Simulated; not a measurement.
# Sb2Ag2Mg2KTlF3, r2SCAN: a self-consistent calculation at fixed positions

Program: an electronic-structure code (development build), plane waves with its own PAW datasets. The cell is a stack of two films. It was generated, and needn't be a real material.

## Input

Lengths are in Å, energies in eV and positions fractional. Keys for the starting density, mixing and convergence are left out.

```yaml
crystal:
  lattice:
    - [4.529786, 0.105621, -0.121069]
    - [-0.105621, -4.327687, 0.047302]
    - [-0.32673, -0.127654, 12.372437]
  atoms:
    - { symbol: Sb, position: [0.169701, 0.644988, 0.136638] }
    - { symbol: Sb, position: [0.670134, 0.136909, 0.464395] }
    - { symbol: Ag, position: [0.159385, 0.131605, 0.299911] }
    - { symbol: Ag, position: [0.672564, 0.618419, 0.306419] }
    - { symbol: Mg, position: [0.168737, 0.626425, 0.503194] }
    - { symbol: Mg, position: [0.664238, 0.135699, 0.106603] }
    - { symbol: K, position: [0.616789, 0.383351, 0.897725] }
    - { symbol: Tl, position: [0.110358, 0.880414, 0.720102] }
    - { symbol: F, position: [0.109936, 0.37889, 0.72102] }
    - { symbol: F, position: [0.621647, 0.880464, 0.72153] }
    - { symbol: F, position: [0.124959, 0.883937, 0.895836] }
kpoints:
  mp_grid: { grid: [4, 4, 2], shift: [0.0, 0.0, 0.0] }
magnetization:
  spin_polarized: false
scf:
  occupations: { method: cold, width: 0.034 }
  lower_state_search: "off"
hamiltonian:
  pseudopotentials: { kind: paw }
  xc: r2scan
basis:
  ecutwfc: 500
```

## Result

- Free energy: -47490.6758 eV per cell, -4317.3342 eV per atom (its zero depends on the PAW datasets)
- Energy extrapolated to zero smearing: -47490.6752 eV per cell
- Valence electrons: 131
- k-points at the start of the run: 20
- Spin: not polarised

Electrons near each atom are the smooth valence density's integral over a sphere (radii in Å: Sb 1.40, Ag 1.40, Mg 1.40, K 1.40, Tl 1.40, F 0.96). The spheres may overlap, only waves up to 11 Å⁻¹ are summed, and the values aren't ionic charges.

| Atom | Electrons |
|---|---|
| Sb 1 | 13.09 |
| Sb 2 | 13.09 |
| Ag 3 | 18.00 |
| Ag 4 | 18.01 |
| Mg 5 | 8.64 |
| Mg 6 | 8.68 |
| K 7 | 7.81 |
| Tl 8 | 11.38 |
| F 9 | 6.74 |
| F 10 | 6.71 |
| F 11 | 6.70 |

Long-wave Fourier components of the smooth valence density, as its integral over the cell times exp(-iG·r), in electrons:

| h k l | d, Å | Re | Im |
|---|---|---|---|
| 0 0 1 | 12.357 | -11.3 | -19.7 |
| 0 0 2 | 6.179 | -25.0 | 9.80 |
| 1 0 0 | 4.521 | 8.24 | -5.30 |
| 0 1 0 | 4.323 | 5.98 | 5.39 |
| 1 0 -1 | 4.319 | -5.08 | -9.29 |
| 1 0 1 | 4.176 | 5.08 | 2.06 |
| 0 0 3 | 4.119 | 2.89 | -9.89 |
| 0 1 1 | 4.106 | -8.60 | 9.77 |
| 0 1 -1 | 4.056 | 3.58 | -5.12 |
| 1 0 -2 | 3.743 | -0.30 | 15.1 |
| 0 1 2 | 3.575 | 4.99 | -6.79 |
| 1 0 2 | 3.561 | -18.6 | 3.15 |
| 0 1 -2 | 3.511 | -10.3 | -9.08 |
| 1 -1 0 | 3.201 | -6.14 | -7.22 |

This state isn't known to be the ground state.
